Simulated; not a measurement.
# KF3Co, LDA with spin-orbit coupling: a self-consistent calculation at fixed positions

Program: an electronic-structure code (development build), plane waves with its own PAW datasets. The cell is strained, with displaced atoms. It was generated, and needn't be a real material.

## Input

Lengths are in Å, energies in eV and positions fractional. Keys for the starting density, mixing and convergence are left out.

```yaml
crystal:
  lattice:
    - [4.191447, 0.044913, -0.023621]
    - [0.044913, 4.141188, 0.021762]
    - [-0.023621, 0.021762, 4.156554]
  atoms:
    - { symbol: K, position: [0.016292, 0.033664, 0.989513] }
    - { symbol: F, position: [0.99921, 0.517477, 0.474017] }
    - { symbol: F, position: [0.486358, 0.009712, 0.517909] }
    - { symbol: F, position: [0.499481, 0.443093, 0.022888] }
    - { symbol: Co, position: [0.507314, 0.49266, 0.446296], spin: 3, spin_axis: [-0.00568, 0.00524, 0.99997] }
kpoints:
  mp_grid: { grid: [4, 4, 4], shift: [0.0, 0.5, 0.0] }
magnetization:
  noncollinear: true
  spin_orbit: true
scf:
  occupations: { method: gaussian, width: 0.0425 }
hamiltonian:
  pseudopotentials: { kind: paw_fr }
  xc: lda
basis:
  ecutwfc: 420
```

## Result

- Free energy: -8942.1019 eV per cell, -1788.4204 eV per atom (its zero depends on the PAW datasets)
- Energy extrapolated to zero smearing: -8942.0981 eV per cell
- Valence electrons: 47
- k-points at the start of the run: 64
- Spin: spinor wavefunctions
- Total spin moment of the cell: about (0.2, 1.5, 2.6) μB

Electrons near each atom are the smooth valence density's integral over a sphere (radii in Å: K 1.40, F 0.96, Co 1.39). The spheres may overlap, only waves up to 11 Å⁻¹ are summed, and the values aren't ionic charges. The spin moments are the program's own, under a smooth weight round each atom that overlaps its neighbours', so an atom can show some of a neighbour's spin and they needn't add up to the total.

| Atom | Electrons | Spin moment (x, y, z), μB |
|---|---|---|
| K 1 | 7.82 | 0.00, 0.00, 0.00 |
| F 2 | 6.66 | 0.01, 0.10, 0.18 |
| F 3 | 6.66 | 0.01, 0.11, 0.19 |
| F 4 | 6.72 | 0.02, 0.17, 0.29 |
| Co 5 | 16.68 | 0.14, 1.30, 2.19 |

Long-wave Fourier components of the smooth valence density, as its integral over the cell times exp(-iG·r), in electrons:

| h k l | d, Å | Re | Im |
|---|---|---|---|
| 1 0 0 | 4.191 | -13.9 | -0.54 |
| 0 0 1 | 4.156 | -13.1 | -5.46 |
| 0 1 0 | 4.140 | -13.6 | -3.87 |
| 1 1 0 | 2.978 | 11.3 | 0.82 |
| 1 0 -1 | 2.968 | 10.9 | -4.35 |
| 0 1 1 | 2.949 | 11.1 | 3.99 |
| 1 0 1 | 2.934 | 11.4 | 3.07 |
| 0 1 -1 | 2.918 | 11.5 | -9.23 |
| 1 -1 0 | 2.914 | 11.4 | -3.88 |
| 1 1 -1 | 2.421 | 6.72 | 3.90 |
| 1 1 1 | 2.420 | 7.54 | -3.78 |
| 1 -1 -1 | 2.404 | 7.85 | 4.78 |
| 1 -1 1 | 2.369 | 6.48 | -2.78 |
| 2 0 0 | 2.095 | 25.4 | -0.79 |

This state isn't known to be the ground state.
